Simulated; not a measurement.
# KAg2PS4Se4In2Zn, a composed functional: a self-consistent calculation at fixed positions

Program: an electronic-structure code (development build), plane waves with its own PAW datasets. The cell is a stack of two films. It was generated, and needn't be a real material.

## Input

Lengths are in Å, energies in eV and positions fractional. Keys for the starting density, mixing and convergence are left out.

```yaml
crystal:
  lattice:
    - [6.529011, 0.041686, 0.119964]
    - [-2.435389, 6.308238, -0.050773]
    - [0.173341, -0.008316, 9.411779]
  atoms:
    - { symbol: K, position: [0.621246, 0.9425, 0.047293] }
    - { symbol: Ag, position: [0.247498, 0.279212, 0.161192] }
    - { symbol: Ag, position: [0.527587, 0.000839, 0.413304] }
    - { symbol: P, position: [0.905298, 0.638982, 0.266183] }
    - { symbol: S, position: [0.098254, 0.829364, 0.437837] }
    - { symbol: S, position: [0.092167, 0.827186, 0.121467] }
    - { symbol: S, position: [0.863896, 0.322705, 0.271955] }
    - { symbol: S, position: [0.602654, 0.639012, 0.320465] }
    - { symbol: Se, position: [0.852116, 0.236182, 0.624084] }
    - { symbol: Se, position: [0.858025, 0.73192, 0.855422] }
    - { symbol: Se, position: [0.334447, 0.726826, 0.613966] }
    - { symbol: Se, position: [0.371522, 0.255647, 0.878296] }
    - { symbol: In, position: [0.242269, 0.861902, 0.847794] }
    - { symbol: Zn, position: [0.721144, 0.874349, 0.625191] }
    - { symbol: In, position: [0.22254, 0.348541, 0.613192] }
kpoints:
  mp_grid: { grid: [3, 3, 2], shift: [0.5, 0.0, 0.5] }
magnetization:
  spin_polarized: false
scf:
  occupations: { method: methfessel_paxton, width: 0.1092 }
  lower_state_search: "off"
hamiltonian:
  pseudopotentials: { kind: paw }
  xc: { exchange: { rpbe: 0.29, slater: 0.71 }, correlation: lda }
basis:
  ecutwfc: 420
```

## Result

- Free energy: -56818.4984 eV per cell, -3787.8999 eV per atom (its zero depends on the PAW datasets)
- Energy extrapolated to zero smearing: -56818.4981 eV per cell
- Valence electrons: 178
- k-points at the start of the run: 9
- Spin: not polarised

Electrons near each atom are the smooth valence density's integral over a sphere (radii in Å: K 1.40, Ag 1.40, P 1.39, S 1.32, Se 1.40, In 1.40, Zn 1.40). The spheres may overlap, only waves up to 11 Å⁻¹ are summed, and the values aren't ionic charges.

| Atom | Electrons |
|---|---|
| K 1 | 7.86 |
| Ag 2 | 17.82 |
| Ag 3 | 17.99 |
| P 4 | 5.58 |
| S 5 | 5.32 |
| S 6 | 5.55 |
| S 7 | 5.37 |
| S 8 | 5.41 |
| Se 9 | 15.21 |
| Se 10 | 15.10 |
| Se 11 | 15.30 |
| Se 12 | 14.96 |
| In 13 | 11.73 |
| Zn 14 | 11.33 |
| In 15 | 11.64 |

Long-wave Fourier components of the smooth valence density, as its integral over the cell times exp(-iG·r), in electrons:

| h k l | d, Å | Re | Im |
|---|---|---|---|
| 0 0 1 | 9.407 | -14.8 | 21.4 |
| 0 1 0 | 6.324 | 23.2 | 3.68 |
| 1 0 0 | 6.103 | -10.2 | -16.7 |
| 1 -1 0 | 5.463 | 0.24 | 9.54 |
| 0 1 -1 | 5.253 | 8.33 | -5.62 |
| 0 1 1 | 5.243 | -19.0 | -2.89 |
| 1 0 1 | 5.201 | 7.63 | -7.67 |
| 1 0 -1 | 5.043 | 6.98 | -17.4 |
| 1 -1 1 | 4.791 | 29.7 | -34.6 |
| 0 0 2 | 4.704 | -3.46 | -10.7 |
| 1 -1 -1 | 4.660 | 35.1 | -34.6 |
| 1 0 2 | 3.788 | -21.7 | -12.3 |
| 0 1 -2 | 3.778 | 34.6 | -7.64 |
| 1 1 0 | 3.774 | -34.3 | 12.3 |

This state isn't known to be the ground state.
